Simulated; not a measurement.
# V8Cl8O8N, r2SCAN: a self-consistent calculation at fixed positions

Program: an electronic-structure code (development build), plane waves with its own PAW datasets. The cell is a crystal's, with a point defect. It was generated, and needn't be a real material.

## Input

Lengths are in Å, energies in eV and positions fractional. Keys for the starting density, mixing and convergence are left out.

```yaml
crystal:
  lattice:
    - [7.657153, -0.001183, -0.01342]
    - [-0.001032, 6.681261, 0.00066]
    - [-0.014041, 0.000791, 8.027948]
  atoms:
    - { symbol: V, position: [0.000172, 0.258529, 0.116354] }
    - { symbol: V, position: [0.999461, 0.762235, 0.113302] }
    - { symbol: V, position: [0.496181, 0.756235, 0.111894] }
    - { symbol: V, position: [0.500905, 0.237149, 0.116252] }
    - { symbol: V, position: [0.255216, 0.49519, 0.880961] }
    - { symbol: V, position: [0.239486, 0.989879, 0.877625] }
    - { symbol: V, position: [0.749816, 0.000976, 0.880724] }
    - { symbol: V, position: [0.736852, 0.499273, 0.886949] }
    - { symbol: Cl, position: [0.991812, 0.992555, 0.324201] }
    - { symbol: Cl, position: [0.002083, 0.507148, 0.334377] }
    - { symbol: Cl, position: [0.503039, 0.496753, 0.327754] }
    - { symbol: Cl, position: [0.500233, 0.001154, 0.332067] }
    - { symbol: Cl, position: [0.251665, 0.258025, 0.67803] }
    - { symbol: Cl, position: [0.24868, 0.752559, 0.686687] }
    - { symbol: Cl, position: [0.758928, 0.742734, 0.674685] }
    - { symbol: Cl, position: [0.75096, 0.248982, 0.665323] }
    - { symbol: O, position: [0.001248, 0.999782, 0.953412] }
    - { symbol: O, position: [0.004044, 0.505514, 0.947091] }
    - { symbol: O, position: [0.498259, 0.491417, 0.949406] }
    - { symbol: O, position: [0.497618, 0.996814, 0.95469] }
    - { symbol: O, position: [0.250886, 0.24355, 0.052382] }
    - { symbol: O, position: [0.245997, 0.754351, 0.037784] }
    - { symbol: O, position: [0.754905, 0.746897, 0.045519] }
    - { symbol: O, position: [0.752018, 0.261464, 0.046455] }
    - { symbol: "N", position: [0.967249, 0.42597, 0.588674] }
kpoints:
  mp_grid: { grid: [3, 3, 3], shift: [0.5, 0.5, 0.0] }
magnetization:
  spin_polarized: false
scf:
  occupations: { method: fermi_dirac, width: 0.0538 }
  lower_state_search: "off"
hamiltonian:
  pseudopotentials: { kind: paw }
  xc: r2scan
basis:
  ecutwfc: 500
```

## Result

- Free energy: -36953.0207 eV per cell, -1478.1208 eV per atom (its zero depends on the PAW datasets)
- Energy extrapolated to zero smearing: -36952.8168 eV per cell
- Valence electrons: 213
- k-points at the start of the run: 14
- Spin: not polarised

Electrons near each atom are the smooth valence density's integral over a sphere (radii in Å: V 1.40, Cl 1.28, O 0.95, N 1.02). The spheres may overlap, only waves up to 11 Å⁻¹ are summed, and the values aren't ionic charges.

| Atom | Electrons |
|---|---|
| V 1 | 12.33 |
| V 2 | 12.52 |
| V 3 | 12.30 |
| V 4 | 12.41 |
| V 5 | 12.54 |
| V 6 | 12.58 |
| V 7 | 12.30 |
| V 8 | 12.50 |
| Cl 9 | 6.28 |
| Cl 10 | 6.24 |
| Cl 11 | 6.25 |
| Cl 12 | 6.26 |
| Cl 13 | 6.28 |
| Cl 14 | 6.34 |
| Cl 15 | 6.26 |
| Cl 16 | 6.24 |
| O 17 | 5.78 |
| O 18 | 5.71 |
| O 19 | 5.78 |
| O 20 | 5.76 |
| O 21 | 5.73 |
| O 22 | 5.77 |
| O 23 | 5.75 |
| O 24 | 5.76 |
| N 25 | 4.33 |

Long-wave Fourier components of the smooth valence density, as its integral over the cell times exp(-iG·r), in electrons:

| h k l | d, Å | Re | Im |
|---|---|---|---|
| 0 0 1 | 8.028 | 87.6 | 4.24 |
| 1 0 0 | 7.657 | 4.72 | 0.77 |
| 0 1 0 | 6.681 | -3.07 | -1.34 |
| 1 0 -1 | 5.551 | -4.72 | -4.01 |
| 1 0 1 | 5.531 | -3.20 | 0.51 |
| 0 1 1 | 5.136 | 4.31 | -0.69 |
| 0 1 -1 | 5.135 | 4.43 | 6.09 |
| 1 -1 0 | 5.035 | -3.95 | -1.09 |
| 1 1 0 | 5.034 | -1.89 | -1.47 |
| 1 -1 -1 | 4.270 | 4.53 | -0.84 |
| 1 1 -1 | 4.269 | 3.04 | 1.03 |
| 1 -1 1 | 4.261 | 2.68 | -2.99 |
| 1 1 1 | 4.260 | 5.50 | 1.73 |
| 0 0 2 | 4.014 | 22.3 | -1.72 |

This state isn't known to be the ground state.
